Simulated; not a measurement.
# Ca2C2O6, r2SCAN: a self-consistent calculation at fixed positions

Program: an electronic-structure code (development build), plane waves with its own PAW datasets. The cell is a slab in vacuum. It was generated, and needn't be a real material.

## Input

Lengths are in Å, energies in eV and positions fractional. Keys for the starting density, mixing and convergence are left out.

```yaml
crystal:
  lattice:
    - [4.865531, 0.0, 0.0]
    - [2.351847, 4.271824, 0.0]
    - [0.0, 0.0, 16.768622]
  atoms:
    - { symbol: Ca, position: [0.872346, 0.878175, 0.126344] }
    - { symbol: Ca, position: [0.212607, 0.227829, 0.306568] }
    - { symbol: C, position: [0.222231, 0.199799, 0.044494] }
    - { symbol: C, position: [0.537831, 0.545746, 0.222471] }
    - { symbol: O, position: [0.467567, 0.959271, 0.044513] }
    - { symbol: O, position: [0.193209, 0.473688, 0.042531] }
    - { symbol: O, position: [0.952841, 0.208994, 0.046232] }
    - { symbol: O, position: [0.282414, 0.81504, 0.21969] }
    - { symbol: O, position: [0.547343, 0.28197, 0.2144] }
    - { symbol: O, position: [0.812426, 0.554589, 0.217449] }
kpoints:
  mp_grid: { grid: [4, 4, 1], shift: [0.5, 0.5, 0.0] }
magnetization:
  spin_polarized: false
scf:
  occupations: { method: methfessel_paxton, width: 0.0315 }
  lower_state_search: "off"
hamiltonian:
  pseudopotentials: { kind: paw }
  xc: r2scan
basis:
  ecutwfc: 500
```

## Result

- Free energy: -7560.7435 eV per cell, -756.0743 eV per atom (its zero depends on the PAW datasets)
- Energy extrapolated to zero smearing: -7560.7432 eV per cell
- Valence electrons: 64
- k-points at the start of the run: 8
- Spin: not polarised

Electrons near each atom are the smooth valence density's integral over a sphere (radii in Å: Ca 1.40, C 1.06, O 0.95). The spheres may overlap, only waves up to 11 Å⁻¹ are summed, and the values aren't ionic charges.

| Atom | Electrons |
|---|---|
| Ca 1 | 8.57 |
| Ca 2 | 8.34 |
| C 3 | 6.36 |
| C 4 | 5.68 |
| O 5 | 6.06 |
| O 6 | 5.93 |
| O 7 | 5.91 |
| O 8 | 5.95 |
| O 9 | 6.00 |
| O 10 | 5.90 |

Long-wave Fourier components of the smooth valence density, as its integral over the cell times exp(-iG·r), in electrons:

| h k l | d, Å | Re | Im |
|---|---|---|---|
| 0 0 1 | 16.769 | 28.9 | -43.2 |
| 0 0 2 | 8.384 | -8.26 | -22.6 |
| 0 0 3 | 5.590 | 3.17 | 0.05 |
| 0 1 0 | 4.272 | 1.65 | -6.87 |
| 1 0 0 | 4.262 | 2.07 | -6.78 |
| 1 1 0 | 4.193 | -7.69 | -2.58 |
| 0 0 4 | 4.192 | 15.1 | -9.91 |
| 0 1 1 | 4.140 | 1.09 | 0.34 |
| 0 1 -1 | 4.140 | 6.59 | -1.89 |
| 1 0 1 | 4.131 | 0.83 | 0.37 |
| 1 0 -1 | 4.131 | 6.28 | -1.24 |
| 1 1 1 | 4.068 | -5.26 | 4.29 |
| 1 1 -1 | 4.068 | -1.28 | -0.54 |
| 0 1 2 | 3.806 | 12.0 | -5.86 |

This state isn't known to be the ground state.
